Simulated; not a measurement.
# Mo4B2, a composed functional: a self-consistent calculation at fixed positions

Program: an electronic-structure code (development build), plane waves with its own PAW datasets. The cell is a known structure type with other elements put in, at an estimated volume. It was generated, and needn't be a real material.

## Input

Lengths are in Å, energies in eV and positions fractional. Keys for the starting density, mixing and convergence are left out.

```yaml
crystal:
  lattice:
    - [-2.79114375, 2.79114375, 2.32093531]
    - [2.79114375, -2.79114375, 2.32093531]
    - [2.79114375, 2.79114375, -2.32093531]
  atoms:
    - { symbol: Mo, position: [0.417, 0.417, 0.334] }
    - { symbol: Mo, position: [0.583, 0.917, 0.0] }
    - { symbol: Mo, position: [0.083, 0.083, 0.666] }
    - { symbol: Mo, position: [0.917, 0.583, 0.0] }
    - { symbol: B, position: [0.0, 0.5, 0.5] }
    - { symbol: B, position: [0.5, 0.0, 0.5] }
kpoints:
  mp_grid: { grid: [5, 5, 5], shift: [0.0, 0.0, 0.0] }
magnetization:
  spin_polarized: false
scf:
  occupations: { method: cold, width: 0.0179 }
  lower_state_search: "off"
hamiltonian:
  pseudopotentials: { kind: paw }
  xc:
    exchange: { pbe: { weight: 1.0, kappa: 0.883, mu: 0.1205 } }
    correlation: pbesol
basis:
  ecutwfc: 420
```

## Result

- Free energy: -19890.3832 eV per cell, -3315.0639 eV per atom (its zero depends on the PAW datasets)
- Energy extrapolated to zero smearing: -19890.3831 eV per cell
- Valence electrons: 62
- k-points at the start of the run: 18
- Spin: not polarised

Electrons near each atom are the smooth valence density's integral over a sphere (radii in Å: Mo 1.40, B 1.15). The spheres may overlap, only waves up to 11 Å⁻¹ are summed, and the values aren't ionic charges.

| Atom | Electrons |
|---|---|
| Mo 1 | 13.01 |
| Mo 2 | 13.01 |
| Mo 3 | 13.01 |
| Mo 4 | 13.01 |
| B 5 | 3.03 |
| B 6 | 3.03 |

Long-wave Fourier components of the smooth valence density, as its integral over the cell times exp(-iG·r), in electrons:

| h k l | d, Å | Re | Im |
|---|---|---|---|
| 0 0 1 | 3.947 | 5.92 | 0.00 |
| 1 -1 0 | 3.947 | 5.92 | 0.00 |
| 1 -1 1 | 2.791 | -12.0 | 0.00 |
| 1 -1 -1 | 2.791 | -12.0 | 0.00 |
| 1 1 -1 | 2.321 | -20.4 | 0.00 |
| 1 0 1 | 2.199 | 0.00 | 15.2 |
| 0 1 1 | 2.199 | 0.00 | 15.2 |
| 0 1 -2 | 2.199 | 0.00 | 15.2 |
| 1 -2 1 | 2.199 | 0.00 | 15.2 |
| 2 -1 0 | 2.199 | 0.00 | -15.2 |
| 1 0 -2 | 2.199 | 0.00 | 15.2 |
| 1 -2 0 | 2.199 | 0.00 | 15.2 |
| 2 -1 -1 | 2.199 | 0.00 | -15.2 |
| 1 1 0 | 2.001 | -5.32 | 0.00 |

This state isn't known to be the ground state.
